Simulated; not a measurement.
# I2N2Ca4, r2SCAN: a self-consistent calculation at fixed positions

Program: an electronic-structure code (development build), plane waves with its own PAW datasets. The cell is a slab in vacuum. It was generated, and needn't be a real material.

## Input

Lengths are in Å, energies in eV and positions fractional. Keys for the starting density, mixing and convergence are left out.

```yaml
crystal:
  lattice:
    - [3.805261, 0.0, 0.0]
    - [0.089581, 21.456684, 0.0]
    - [0.0, 0.0, 18.01384304]
  atoms:
    - { symbol: I, position: [0.563185, 0.761944, 0.43499072] }
    - { symbol: I, position: [0.021453, 0.24502, 0.50820424] }
    - { symbol: "N", position: [0.640191, 0.982814, 0.57031556] }
    - { symbol: "N", position: [0.527869, 0.497584, 0.55027467] }
    - { symbol: Ca, position: [0.61467, 0.076969, 0.44420026] }
    - { symbol: Ca, position: [0.055882, 0.591627, 0.49912809] }
    - { symbol: Ca, position: [0.655263, 0.412247, 0.42968444] }
    - { symbol: Ca, position: [0.009913, 0.907248, 0.50512328] }
kpoints:
  mp_grid: { grid: [5, 1, 1], shift: [0.0, 0.0, 0.0] }
magnetization:
  spin_polarized: false
scf:
  occupations: { method: fermi_dirac }
hamiltonian:
  pseudopotentials: { kind: paw }
  xc: r2scan
basis:
  ecutwfc: 500
```

## Result

- Free energy: -23106.0696 eV per cell, -2888.2587 eV per atom (its zero depends on the PAW datasets)
- Energy extrapolated to zero smearing: -23105.9304 eV per cell
- Valence electrons: 84
- k-points at the start of the run: 3
- Spin: not polarised

Electrons near each atom are the smooth valence density's integral over a sphere (radii in Å: I 1.40, N 1.02, Ca 1.40). The spheres may overlap, only waves up to 11 Å⁻¹ are summed, and the values aren't ionic charges.

| Atom | Electrons |
|---|---|
| I 1 | 15.06 |
| I 2 | 15.01 |
| N 3 | 4.30 |
| N 4 | 4.26 |
| Ca 5 | 8.20 |
| Ca 6 | 8.21 |
| Ca 7 | 8.21 |
| Ca 8 | 8.29 |

Long-wave Fourier components of the smooth valence density, as the integral over the cell of the density times exp(-iG·r), in electrons:

| h k l | d, Å | Re | Im |
|---|---|---|---|
| 0 1 0 | 21.457 | 2.09 | 1.41 |
| 0 0 1 | 18.014 | -78.7 | -9.03 |
| 0 1 1 | 13.796 | 1.69 | 0.27 |
| 0 1 -1 | 13.796 | -5.60 | -1.72 |
| 0 2 0 | 10.728 | -5.62 | 3.44 |
| 0 2 1 | 9.217 | 6.71 | 3.24 |
| 0 2 -1 | 9.217 | 4.59 | -8.74 |
| 0 0 2 | 9.007 | 64.5 | 15.3 |
| 0 1 2 | 8.305 | -4.91 | -2.52 |
| 0 1 -2 | 8.305 | 8.04 | 0.31 |
| 0 3 0 | 7.152 | -3.71 | 1.45 |
| 0 2 2 | 6.898 | -7.28 | -9.49 |
| 0 2 -2 | 6.898 | -4.07 | 11.4 |
| 0 3 1 | 6.647 | -10.1 | -2.71 |

This state isn't known to be the ground state.
